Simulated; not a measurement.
# CsCu2S2, r2SCAN: a self-consistent calculation at fixed positions

Program: an electronic-structure code (development build), plane waves with its own PAW datasets. The cell is a known structure type with other elements put in, then strained and with its atoms displaced. It was generated, and needn't be a real material.

## Input

Lengths are in Å, energies in eV and positions fractional. Keys for the starting density, mixing and convergence are left out.

```yaml
crystal:
  lattice:
    - [0.056767, 3.892001, -0.001719]
    - [3.894985, 0.056767, 0.046103]
    - [1.894223, 1.977428, -6.852849]
  atoms:
    - { symbol: Cs, position: [0.988611, 0.985272, 0.018727] }
    - { symbol: Cu, position: [0.795875, 0.260433, 0.490867] }
    - { symbol: Cu, position: [0.245081, 0.776688, 0.494931] }
    - { symbol: S, position: [0.375296, 0.358181, 0.268309] }
    - { symbol: S, position: [0.628618, 0.609623, 0.731014] }
kpoints:
  mp_grid: { grid: [5, 5, 3], shift: [0.5, 0.0, 0.5] }
magnetization:
  spin_polarized: false
scf:
  occupations: { method: gaussian, width: 0.1002 }
  lower_state_search: "off"
hamiltonian:
  pseudopotentials: { kind: paw }
  xc: r2scan
basis:
  ecutwfc: 500
```

## Result

- Free energy: -20762.5260 eV per cell, -4152.5052 eV per atom (its zero depends on the PAW datasets)
- Energy extrapolated to zero smearing: -20762.5161 eV per cell
- Valence electrons: 59
- k-points at the start of the run: 38
- Spin: not polarised

Electrons near each atom are the smooth valence density's integral over a sphere (radii in Å: Cs 1.40, Cu 1.40, S 1.32). The spheres may overlap, only waves up to 11 Å⁻¹ are summed, and the values aren't ionic charges.

| Atom | Electrons |
|---|---|
| Cs 1 | 6.76 |
| Cu 2 | 18.41 |
| Cu 3 | 18.38 |
| S 4 | 5.35 |
| S 5 | 5.27 |

Long-wave Fourier components of the smooth valence density, as its integral over the cell times exp(-iG·r), in electrons:

| h k l | d, Å | Re | Im |
|---|---|---|---|
| 0 0 1 | 6.874 | -29.9 | -2.42 |
| 0 1 0 | 3.769 | 0.89 | -0.30 |
| 1 0 1 | 3.745 | -4.84 | 0.24 |
| 1 0 0 | 3.742 | 4.29 | -0.28 |
| 0 1 1 | 3.723 | -2.16 | -0.42 |
| 0 0 2 | 3.437 | 28.0 | 1.84 |
| 0 1 -1 | 3.002 | 5.91 | 1.20 |
| 1 0 2 | 2.968 | 11.1 | -0.65 |
| 1 0 -1 | 2.964 | 1.98 | 1.34 |
| 0 1 2 | 2.933 | 9.24 | 0.00 |
| 1 1 1 | 2.793 | -20.4 | 6.15 |
| 1 -1 0 | 2.713 | -20.5 | -0.22 |
| 1 1 0 | 2.602 | 28.2 | -6.22 |
| 1 1 2 | 2.573 | 27.8 | -4.42 |

This state isn't known to be the ground state.
